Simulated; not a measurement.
# KLuSe2, a composed functional: a self-consistent calculation at fixed positions

Program: an electronic-structure code (development build), plane waves with its own PAW datasets. The cell is a known structure type with other elements put in, at an estimated volume. It was generated, and needn't be a real material.

## Input

Lengths are in Å, energies in eV and positions fractional. Keys for the starting density, mixing and convergence are left out.

```yaml
crystal:
  lattice:
    - [2.044445, 3.541081, 0.0]
    - [-2.044445, 3.541081, 0.0]
    - [-2.044445, 1.180357, 7.46277]
  atoms:
    - { symbol: K, position: [0.0, 0.0, 0.0] }
    - { symbol: Lu, position: [0.5, 0.0, 0.5] }
    - { symbol: Se, position: [0.23407, 0.53186, 0.70221] }
    - { symbol: Se, position: [0.76593, 0.46814, 0.29779] }
kpoints:
  mp_grid: { grid: [5, 5, 3], shift: [0.0, 0.5, 0.5] }
magnetization:
  spin_polarized: false
scf:
  occupations: { method: cold, width: 0.0404 }
  lower_state_search: "off"
hamiltonian:
  pseudopotentials: { kind: paw }
  xc: { exchange: r2scan, correlation: pbesol }
basis:
  ecutwfc: 500
```

## Result

- Free energy: -27277.7617 eV per cell, -6819.4404 eV per atom (its zero depends on the PAW datasets)
- Energy extrapolated to zero smearing: -27277.7617 eV per cell
- Valence electrons: 66
- k-points at the start of the run: 24
- Spin: not polarised

Electrons near each atom are the smooth valence density's integral over a sphere (radii in Å: K 1.40, Lu 1.40, Se 1.40). The spheres may overlap, only waves up to 11 Å⁻¹ are summed, and the values aren't ionic charges.

| Atom | Electrons |
|---|---|
| K 1 | 7.89 |
| Lu 2 | 22.77 |
| Se 3 | 15.23 |
| Se 4 | 15.23 |

Long-wave Fourier components of the smooth valence density, as its integral over the cell times exp(-iG·r), in electrons:

| h k l | d, Å | Re | Im |
|---|---|---|---|
| 0 0 1 | 7.463 | -24.0 | 0.00 |
| 0 0 2 | 3.731 | 4.50 | 0.00 |
| 0 1 1 | 3.498 | -10.4 | 0.00 |
| 1 1 0 | 3.498 | -10.4 | 0.00 |
| 1 0 0 | 3.498 | -10.4 | 0.00 |
| 0 1 0 | 3.376 | 0.68 | 0.00 |
| 1 0 -1 | 3.376 | 0.68 | 0.00 |
| 1 1 1 | 3.376 | 0.68 | 0.00 |
| 0 1 2 | 2.993 | 42.4 | 0.00 |
| 1 1 -1 | 2.993 | 42.4 | 0.00 |
| 1 0 1 | 2.993 | 42.4 | 0.00 |
| 0 1 -1 | 2.777 | -1.72 | 0.00 |
| 1 0 -2 | 2.777 | -1.72 | 0.00 |
| 1 1 2 | 2.777 | -1.72 | 0.00 |

This state isn't known to be the ground state.
